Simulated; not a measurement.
# TiSe2, PBEsol: a self-consistent calculation at fixed positions

Program: an electronic-structure code (development build), plane waves with its own PAW datasets. The cell is a crystal's, with a point defect. It was generated, and needn't be a real material.

## Input

Lengths are in Å, energies in eV and positions fractional. Keys for the starting density, mixing and convergence are left out.

```yaml
crystal:
  lattice:
    - [-3.296152, 0.062865, 0.069591]
    - [1.400502, 0.037433, 12.125619]
    - [1.593223, 2.798094, -0.017905]
  atoms:
    - { symbol: Ti, position: [0.98868, 0.013792, 0.001665] }
    - { symbol: Se, position: [0.298266, 0.866913, 0.742689] }
    - { symbol: Se, position: [0.445366, 0.119926, 0.668096] }
kpoints:
  mp_grid: { grid: [6, 2, 6], shift: [0.5, 0.5, 0.0] }
magnetization:
  spin_polarized: false
scf:
  occupations: { method: fermi_dirac, width: 0.0168 }
  lower_state_search: "off"
hamiltonian:
  pseudopotentials: { kind: paw }
  xc: pbesol
basis:
  ecutwfc: 420
```

## Result

- Free energy: -13324.0915 eV per cell, -4441.3638 eV per atom (its zero depends on the PAW datasets)
- Energy extrapolated to zero smearing: -13324.0915 eV per cell
- Valence electrons: 44
- k-points at the start of the run: 36
- Spin: not polarised

Electrons near each atom are the smooth valence density's integral over a sphere (radii in Å: Ti 1.40, Se 1.40). The spheres may overlap, only waves up to 11 Å⁻¹ are summed, and the values aren't ionic charges.

| Atom | Electrons |
|---|---|
| Ti 1 | 11.64 |
| Se 2 | 15.00 |
| Se 3 | 15.52 |

Long-wave Fourier components of the smooth valence density, as its integral over the cell times exp(-iG·r), in electrons:

| h k l | d, Å | Re | Im |
|---|---|---|---|
| 0 1 0 | 12.152 | 33.3 | -0.07 |
| 0 2 0 | 6.076 | 9.68 | -1.82 |
| 0 3 0 | 4.051 | -9.73 | -4.57 |
| 0 4 0 | 3.038 | -14.7 | -6.10 |
| 1 0 0 | 2.887 | -6.11 | -13.2 |
| 1 -1 0 | 2.859 | -7.47 | -12.7 |
| 0 0 1 | 2.828 | 1.36 | 19.6 |
| 1 0 -1 | 2.790 | -1.04 | 14.4 |
| 1 -1 -1 | 2.772 | -2.78 | 19.4 |
| 1 1 0 | 2.761 | 2.58 | -4.86 |
| 0 1 1 | 2.761 | 1.32 | 16.0 |
| 0 1 -1 | 2.748 | 4.29 | -10.9 |
| 1 -2 0 | 2.690 | -0.08 | -4.17 |
| 1 1 -1 | 2.671 | 5.85 | 1.36 |

This state isn't known to be the ground state.
